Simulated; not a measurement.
# Se8Mg2Ag6, a composed functional: a self-consistent calculation at fixed positions

Program: an electronic-structure code (development build), plane waves with its own PAW datasets. The cell is a known structure type with other elements put in, then strained and with its atoms displaced. It was generated, and needn't be a real material.

## Input

Lengths are in Å, energies in eV and positions fractional. Keys for the starting density, mixing and convergence are left out.

```yaml
crystal:
  lattice:
    - [7.789378, -0.022786, 0.013395]
    - [-0.019737, 6.800391, 0.001426]
    - [0.011113, 0.001366, 6.426665]
  atoms:
    - { symbol: Se, position: [0.47638, 0.332748, 0.110556] }
    - { symbol: Se, position: [0.98041, 0.636093, 0.675392] }
    - { symbol: Se, position: [0.23233, 0.130043, 0.639047] }
    - { symbol: Se, position: [0.266917, 0.855594, 0.124091] }
    - { symbol: Se, position: [0.757016, 0.120859, 0.66714] }
    - { symbol: Se, position: [0.779205, 0.880267, 0.125283] }
    - { symbol: Mg, position: [0.508206, 0.643312, 0.009797] }
    - { symbol: Mg, position: [0.02829, 0.328756, 0.513755] }
    - { symbol: Ag, position: [0.535086, 0.34344, 0.493761] }
    - { symbol: Ag, position: [0.998071, 0.636182, 0.989891] }
    - { symbol: Se, position: [0.477813, 0.662342, 0.660233] }
    - { symbol: Se, position: [0.968255, 0.325075, 0.181965] }
    - { symbol: Ag, position: [0.241625, 0.145921, 0.009087] }
    - { symbol: Ag, position: [0.244582, 0.818623, 0.471034] }
    - { symbol: Ag, position: [0.735129, 0.183627, 0.003005] }
    - { symbol: Ag, position: [0.749748, 0.857546, 0.498665] }
kpoints:
  mp_grid: { grid: [3, 3, 3], shift: [0.5, 0.5, 0.0] }
magnetization:
  spin_polarized: false
scf:
  occupations: { method: fermi_dirac }
  lower_state_search: "off"
hamiltonian:
  pseudopotentials: { kind: paw }
  xc: { exchange: { slater: 0.73, pbe: 0.27 }, correlation: pbe }
basis:
  ecutwfc: 420
```

## Result

- Free energy: -91551.3315 eV per cell, -5721.9582 eV per atom (its zero depends on the PAW datasets)
- Energy extrapolated to zero smearing: -91551.1491 eV per cell
- Valence electrons: 262
- k-points at the start of the run: 14
- Spin: not polarised

Electrons near each atom are the smooth valence density's integral over a sphere (radii in Å: Se 1.40, Mg 1.40, Ag 1.40). The spheres may overlap, only waves up to 11 Å⁻¹ are summed, and the values aren't ionic charges.

| Atom | Electrons |
|---|---|
| Se 1 | 15.40 |
| Se 2 | 15.64 |
| Se 3 | 15.24 |
| Se 4 | 15.60 |
| Se 5 | 15.68 |
| Se 6 | 15.27 |
| Mg 7 | 9.50 |
| Mg 8 | 9.66 |
| Ag 9 | 18.11 |
| Ag 10 | 18.62 |
| Se 11 | 15.18 |
| Se 12 | 15.29 |
| Ag 13 | 18.61 |
| Ag 14 | 18.38 |
| Ag 15 | 18.72 |
| Ag 16 | 18.49 |

Long-wave Fourier components of the smooth valence density, as its integral over the cell times exp(-iG·r), in electrons:

| h k l | d, Å | Re | Im |
|---|---|---|---|
| 1 0 0 | 7.789 | 3.49 | 3.25 |
| 0 1 0 | 6.800 | 13.9 | -4.01 |
| 0 0 1 | 6.427 | 7.02 | 2.08 |
| 1 -1 0 | 5.138 | -6.36 | -9.98 |
| 1 1 0 | 5.108 | 7.95 | 10.2 |
| 1 0 1 | 4.966 | 6.29 | 0.63 |
| 1 0 -1 | 4.949 | 12.8 | -0.92 |
| 0 1 1 | 4.672 | -7.21 | -17.7 |
| 0 1 -1 | 4.670 | 5.06 | -10.6 |
| 1 -1 1 | 4.017 | -8.42 | -8.13 |
| 1 -1 -1 | 4.009 | -5.88 | -11.3 |
| 1 1 1 | 4.004 | -10.0 | -2.08 |
| 1 1 -1 | 3.994 | -3.51 | 8.20 |
| 2 0 0 | 3.895 | -15.8 | 5.77 |

This state isn't known to be the ground state.
